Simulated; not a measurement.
# Cl2C6Rb2Sb2, PBE: a self-consistent calculation at fixed positions

Program: an electronic-structure code (development build), plane waves with its own PAW datasets. The cell is a known structure type with other elements put in, at an estimated volume. It was generated, and needn't be a real material.

## Input

Lengths are in Å, energies in eV and positions fractional. Keys for the starting density, mixing and convergence are left out.

```yaml
crystal:
  lattice:
    - [7.389443, 0.0, 0.0]
    - [-1.006907, 4.136767, 0.0]
    - [-2.910014, -2.307162, 7.673247]
  atoms:
    - { symbol: Cl, position: [0.7687, 0.4343, 0.0704] }
    - { symbol: Cl, position: [0.2313, 0.5657, 0.9296] }
    - { symbol: C, position: [0.435, 0.403, 0.32] }
    - { symbol: C, position: [0.565, 0.597, 0.68] }
    - { symbol: Rb, position: [0.6864, 0.0097, 0.3447] }
    - { symbol: Rb, position: [0.3136, 0.9903, 0.6553] }
    - { symbol: Sb, position: [0.1626, 0.3091, 0.2099] }
    - { symbol: Sb, position: [0.8374, 0.6909, 0.7901] }
    - { symbol: C, position: [0.125, 0.306, 0.415] }
    - { symbol: C, position: [0.875, 0.694, 0.585] }
    - { symbol: C, position: [0.236, 0.764, 0.301] }
    - { symbol: C, position: [0.764, 0.236, 0.699] }
kpoints:
  mp_grid: { grid: [3, 5, 3], shift: [0.0, 0.0, 0.5] }
magnetization:
  spin_polarized: false
scf:
  occupations: { method: fermi_dirac }
  lower_state_search: "off"
hamiltonian:
  pseudopotentials: { kind: paw }
  xc: pbe
basis:
  ecutwfc: 420
```

## Result

- Free energy: -23135.8394 eV per cell, -1927.9866 eV per atom (its zero depends on the PAW datasets)
- Energy extrapolated to zero smearing: -23135.7075 eV per cell
- Valence electrons: 86
- k-points at the start of the run: 23
- Spin: not polarised

Electrons near each atom are the smooth valence density's integral over a sphere (radii in Å: Cl 1.28, C 1.06, Rb 1.40, Sb 1.40). The spheres may overlap, only waves up to 11 Å⁻¹ are summed, and the values aren't ionic charges.

| Atom | Electrons |
|---|---|
| Cl 1 | 6.17 |
| Cl 2 | 6.17 |
| C 3 | 3.55 |
| C 4 | 3.55 |
| Rb 5 | 7.54 |
| Rb 6 | 7.54 |
| Sb 7 | 14.29 |
| Sb 8 | 14.29 |
| C 9 | 3.47 |
| C 10 | 3.47 |
| C 11 | 3.57 |
| C 12 | 3.57 |

Long-wave Fourier components of the smooth valence density, as its integral over the cell times exp(-iG·r), in electrons:

| h k l | d, Å | Re | Im |
|---|---|---|---|
| 0 0 1 | 7.673 | -2.37 | 0.00 |
| 1 0 0 | 6.573 | 8.30 | 0.00 |
| 1 0 -1 | 6.432 | 22.8 | 0.00 |
| 1 0 1 | 4.222 | -9.98 | 0.00 |
| 1 0 -2 | 4.111 | -0.31 | 0.00 |
| 0 1 -1 | 4.024 | 9.17 | 0.00 |
| 1 -1 0 | 4.015 | 5.47 | 0.00 |
| 0 1 0 | 3.962 | -11.6 | 0.00 |
| 0 0 2 | 3.837 | -21.8 | 0.00 |
| 1 -1 1 | 3.627 | 19.4 | 0.00 |
| 2 0 -1 | 3.588 | 16.7 | 0.00 |
| 1 -1 -1 | 3.492 | -20.9 | 0.00 |
| 2 0 0 | 3.286 | -24.3 | 0.00 |
| 0 1 -2 | 3.266 | 6.51 | 0.00 |

This state isn't known to be the ground state.
